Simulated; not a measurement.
# Ti2Os2, r2SCAN: a self-consistent calculation at fixed positions

Program: an electronic-structure code (development build), plane waves with its own PAW datasets. The cell is disordered. It was generated, and needn't be a real material.

## Input

Lengths are in Å, energies in eV and positions fractional. Keys for the starting density, mixing and convergence are left out.

```yaml
crystal:
  lattice:
    - [3.716031, -0.092252, -0.312303]
    - [-0.158164, 3.715567, 0.776035]
    - [0.311342, 0.160977, 4.567115]
  atoms:
    - { symbol: Ti, position: [0.50629, 0.421523, 0.467774] }
    - { symbol: Ti, position: [0.974625, 0.930475, 0.54314] }
    - { symbol: Os, position: [0.462998, 0.71587, 0.915009] }
    - { symbol: Os, position: [0.868228, 0.226544, 0.994382] }
kpoints:
  mp_grid: { grid: [5, 5, 4], shift: [0.0, 0.0, 0.5] }
magnetization:
  spin_polarized: false
scf:
  occupations: { method: cold, width: 0.2487 }
  lower_state_search: "off"
hamiltonian:
  pseudopotentials: { kind: paw }
  xc: r2scan
basis:
  ecutwfc: 500
```

## Result

- Free energy: -27802.2869 eV per cell, -6950.5717 eV per atom (its zero depends on the PAW datasets)
- Energy extrapolated to zero smearing: -27802.2892 eV per cell
- Valence electrons: 56
- k-points at the start of the run: 50
- Spin: not polarised

Electrons near each atom are the smooth valence density's integral over a sphere (radii in Å: Ti 1.40, Os 1.40). The spheres may overlap, only waves up to 11 Å⁻¹ are summed, and the values aren't ionic charges.

| Atom | Electrons |
|---|---|
| Ti 1 | 11.24 |
| Ti 2 | 11.44 |
| Os 3 | 15.31 |
| Os 4 | 15.12 |

Long-wave Fourier components of the smooth valence density, as its integral over the cell times exp(-iG·r), in electrons:

| h k l | d, Å | Re | Im |
|---|---|---|---|
| 0 0 1 | 4.452 | 4.60 | 7.34 |
| 1 0 0 | 3.717 | -3.35 | 7.29 |
| 0 1 0 | 3.680 | -0.50 | -0.56 |
| 0 1 1 | 3.234 | -6.64 | 1.25 |
| 1 0 1 | 2.858 | -0.70 | 2.46 |
| 1 0 -1 | 2.849 | -1.81 | 4.14 |
| 1 -1 0 | 2.728 | 7.02 | 9.34 |
| 0 1 -1 | 2.557 | 4.55 | -2.60 |
| 1 -1 -1 | 2.528 | -11.7 | 16.5 |
| 1 1 0 | 2.515 | 20.1 | -4.56 |
| 1 1 1 | 2.360 | 1.19 | -12.6 |
| 0 0 2 | 2.226 | 18.6 | 5.02 |
| 1 -1 1 | 2.166 | -16.5 | 13.9 |
| 0 1 2 | 2.140 | -2.26 | -8.62 |

This state isn't known to be the ground state.
